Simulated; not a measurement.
# Pr2Co2AlC, PBE +U: a self-consistent calculation at fixed positions

Program: an electronic-structure code (development build), plane waves with its own PAW datasets. The cell matches entry 7713550 of the Crystallography Open Database, at 0.994 times its volume per atom.

## Input

Lengths are in Å, energies in eV and positions fractional. Keys for the starting density, mixing and convergence are left out.

```yaml
crystal:
  lattice:
    - [-2.06004437, 3.05100105, 4.41245638]
    - [2.06004437, -3.05100105, 4.41245638]
    - [2.06004437, 3.05100105, -4.41245638]
  atoms:
    - { symbol: Pr, position: [0.19019, 0.69019, 0.5] }
    - { symbol: Pr, position: [0.80981, 0.30981, 0.5] }
    - { symbol: Co, position: [0.29263, 0.0, 0.29263] }
    - { symbol: Co, position: [0.70737, 0.0, 0.70737] }
    - { symbol: Al, position: [0.5, 0.5, 0.0] }
    - { symbol: C, position: [0.0, 0.0, 0.0] }
kpoints:
  mp_grid: { grid: [4, 5, 5], shift: [0.0, 0.5, 0.5] }
magnetization:
  spin_polarized: true
scf:
  occupations: { method: fermi_dirac }
hamiltonian:
  pseudopotentials: { kind: paw }
  xc: pbe
  hubbard:
    projectors: all-electron-ortho-atomic
    sites:
      - { species: Co, l: d, u_eff: 1.74 }
      - { species: Pr, l: f, u_eff: 2.3 }
basis:
  ecutwfc: 420
```

## Result

- Free energy: -24908.2364 eV per cell, -4151.3727 eV per atom (its zero depends on the PAW datasets)
- Energy extrapolated to zero smearing: -24908.1664 eV per cell
- Valence electrons: 67
- k-points at the start of the run: 51
- Spin: collinear
- Total spin moment of the cell: about 4.1 μB

Electrons near each atom are the smooth valence density's integral over a sphere (radii in Å: Pr 1.40, Co 1.39, Al 1.40, C 1.06). The spheres may overlap, only waves up to 11 Å⁻¹ are summed, and the values aren't ionic charges. The spin moments are the program's own, from other spheres that don't overlap.

| Atom | Electrons | Spin moment, μB |
|---|---|---|
| Pr 1 | 10.43 | 1.99 |
| Pr 2 | 10.43 | 1.99 |
| Co 3 | 17.24 | -0.14 |
| Co 4 | 17.24 | -0.14 |
| Al 5 | 2.31 | 0.00 |
| C 6 | 3.97 | 0.00 |

Long-wave Fourier components of the smooth valence density, as its integral over the cell times exp(-iG·r), in electrons:

| h k l | d, Å | Re | Im |
|---|---|---|---|
| 0 1 -1 | 5.019 | 0.36 | 0.00 |
| 1 0 0 | 5.019 | 0.36 | 0.00 |
| 1 1 -1 | 4.412 | 21.8 | 0.00 |
| 0 1 0 | 3.733 | 24.3 | 0.00 |
| 1 0 -1 | 3.733 | 24.3 | 0.00 |
| 0 0 1 | 3.415 | -16.9 | 0.00 |
| 1 -1 0 | 3.415 | -16.9 | 0.00 |
| 1 -1 1 | 3.051 | -7.49 | 0.00 |
| 0 2 -1 | 2.700 | 3.05 | 0.00 |
| 1 1 0 | 2.700 | 3.05 | 0.00 |
| 1 1 -2 | 2.700 | 3.05 | 0.00 |
| 2 0 -1 | 2.700 | 3.05 | 0.00 |
| 1 2 -2 | 2.650 | -12.8 | 0.00 |
| 2 1 -1 | 2.650 | -12.8 | 0.00 |

This state isn't known to be the ground state. An open f shell has many self-consistent states, and a run often ends in a higher one.
